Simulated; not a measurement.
# Ta2Al2O8, PBE: a self-consistent calculation at fixed positions

Program: an electronic-structure code (development build), plane waves with its own PAW datasets. The cell is disordered. It was generated, and needn't be a real material.

## Input

Lengths are in Å, energies in eV and positions fractional. Keys for the starting density, mixing and convergence are left out.

```yaml
crystal:
  lattice:
    - [4.829795, 0.54014, 0.256781]
    - [-0.23601, 4.669592, 1.568452]
    - [0.173602, -0.666014, 6.13513]
  atoms:
    - { symbol: Ta, position: [0.33259, 0.826958, 0.590098] }
    - { symbol: Ta, position: [0.941532, 0.186266, 0.173681] }
    - { symbol: Al, position: [0.861237, 0.625792, 0.421432] }
    - { symbol: Al, position: [0.537667, 0.201172, 0.844398] }
    - { symbol: O, position: [0.100379, 0.203424, 0.772921] }
    - { symbol: O, position: [0.457558, 0.844763, 0.174237] }
    - { symbol: O, position: [0.370591, 0.480297, 0.195034] }
    - { symbol: O, position: [0.856865, 0.093846, 0.600874] }
    - { symbol: O, position: [0.76693, 0.693659, 0.048995] }
    - { symbol: O, position: [0.848094, 0.730583, 0.751343] }
    - { symbol: O, position: [0.135671, 0.643398, 0.97968] }
    - { symbol: O, position: [0.233068, 0.348363, 0.491539] }
kpoints:
  mp_grid: { grid: [4, 4, 3], shift: [0.5, 0.5, 0.5] }
magnetization:
  spin_polarized: false
scf:
  occupations: { method: fermi_dirac }
  lower_state_search: "off"
hamiltonian:
  pseudopotentials: { kind: paw }
  xc: pbe
basis:
  ecutwfc: 420
```

## Result

- Free energy: -25452.3674 eV per cell, -2121.0306 eV per atom (its zero depends on the PAW datasets)
- Energy extrapolated to zero smearing: -25452.2284 eV per cell
- Valence electrons: 80
- k-points at the start of the run: 24
- Spin: not polarised

Electrons near each atom are the smooth valence density's integral over a sphere (radii in Å: Ta 1.40, Al 1.40, O 0.95). The spheres may overlap, only waves up to 11 Å⁻¹ are summed, and the values aren't ionic charges.

| Atom | Electrons |
|---|---|
| Ta 1 | 10.65 |
| Ta 2 | 10.62 |
| Al 3 | 2.06 |
| Al 4 | 1.85 |
| O 5 | 5.48 |
| O 6 | 5.39 |
| O 7 | 5.34 |
| O 8 | 5.45 |
| O 9 | 5.40 |
| O 10 | 5.44 |
| O 11 | 5.40 |
| O 12 | 5.44 |

Long-wave Fourier components of the smooth valence density, as its integral over the cell times exp(-iG·r), in electrons:

| h k l | d, Å | Re | Im |
|---|---|---|---|
| 0 0 1 | 6.024 | 1.35 | -0.16 |
| 1 0 0 | 4.846 | 10.2 | -7.19 |
| 0 1 0 | 4.810 | 2.36 | 5.08 |
| 0 1 1 | 4.211 | -10.9 | 9.88 |
| 1 0 1 | 3.880 | 4.12 | 13.6 |
| 1 0 -1 | 3.680 | 3.49 | 0.71 |
| 1 1 0 | 3.524 | 0.80 | -6.74 |
| 0 1 -1 | 3.426 | -2.23 | 0.09 |
| 1 1 1 | 3.333 | -5.08 | -2.89 |
| 1 -1 0 | 3.314 | 3.27 | 17.0 |
| 1 -1 -1 | 3.044 | -6.87 | -3.73 |
| 0 0 2 | 3.012 | -1.82 | -20.2 |
| 0 1 2 | 2.832 | -0.69 | -0.83 |
| 1 1 -1 | 2.815 | -2.00 | 5.38 |

This state isn't known to be the ground state.
